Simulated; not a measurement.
# P2Mn2, PBE +U: a self-consistent calculation at fixed positions

Program: an electronic-structure code (development build), plane waves with its own PAW datasets. The cell is a known structure type with other elements put in, then strained and with its atoms displaced. It was generated, and needn't be a real material.

## Input

Lengths are in Å, energies in eV and positions fractional. Keys for the starting density, mixing and convergence are left out.

```yaml
crystal:
  lattice:
    - [3.637735, 0.031227, -0.00708]
    - [-1.791824, 3.223839, -0.002327]
    - [-0.009818, -0.009395, 5.159365]
  atoms:
    - { symbol: P, position: [0.314314, 0.700412, 0.249505] }
    - { symbol: P, position: [0.698309, 0.288178, 0.753069] }
    - { symbol: Mn, position: [0.984822, 0.970109, 0.97544], spin: 4.5 }
    - { symbol: Mn, position: [0.9725, 0.003841, 0.502496], spin: 4.5 }
kpoints:
  mp_grid: { grid: [6, 6, 4], shift: [0.0, 0.5, 0.0] }
magnetization:
  spin_polarized: true
scf:
  occupations: { method: fermi_dirac }
  lower_state_search: "off"
hamiltonian:
  pseudopotentials: { kind: paw }
  xc: pbe
  hubbard:
    projectors: all-electron-ortho-atomic
    sites: [{ species: Mn, l: d, u_eff: 1.71 }]
basis:
  ecutwfc: 420
```

## Result

- Free energy: -9307.5366 eV per cell, -2326.8842 eV per atom (its zero depends on the PAW datasets)
- Energy extrapolated to zero smearing: -9307.5064 eV per cell
- Valence electrons: 40
- k-points at the start of the run: 72
- Spin: collinear
- Total spin moment of the cell: about 6.5 μB

Electrons near each atom are the smooth valence density's integral over a sphere (radii in Å: P 1.39, Mn 1.40). The spheres may overlap, only waves up to 11 Å⁻¹ are summed, and the values aren't ionic charges. The spin moments are the program's own, from other spheres that don't overlap.

| Atom | Electrons | Spin moment, μB |
|---|---|---|
| P 1 | 4.62 | -0.16 |
| P 2 | 4.86 | -0.14 |
| Mn 3 | 14.72 | 3.08 |
| Mn 4 | 14.70 | 3.08 |

Long-wave Fourier components of the smooth valence density, as the integral over the cell of the density times exp(-iG·r), in electrons:

| h k l | d, Å | Re | Im |
|---|---|---|---|
| 0 0 1 | 5.159 | -0.08 | 2.21 |
| 0 1 0 | 3.239 | 20.4 | 1.71 |
| 1 0 0 | 3.195 | 19.9 | 2.97 |
| 1 -1 0 | 3.149 | 18.0 | 1.37 |
| 0 1 -1 | 2.748 | -2.78 | 0.27 |
| 0 1 1 | 2.739 | 2.17 | 3.79 |
| 1 0 -1 | 2.722 | 2.77 | -2.52 |
| 1 0 1 | 2.710 | -2.77 | 1.03 |
| 1 -1 -1 | 2.690 | -1.62 | -4.32 |
| 1 -1 1 | 2.686 | 1.64 | -1.29 |
| 0 0 2 | 2.580 | 15.8 | 2.60 |
| 0 1 -2 | 2.021 | 15.2 | -0.82 |
| 0 1 2 | 2.014 | 14.3 | 3.17 |
| 1 0 -2 | 2.012 | 14.9 | -0.07 |

This state isn't known to be the ground state.
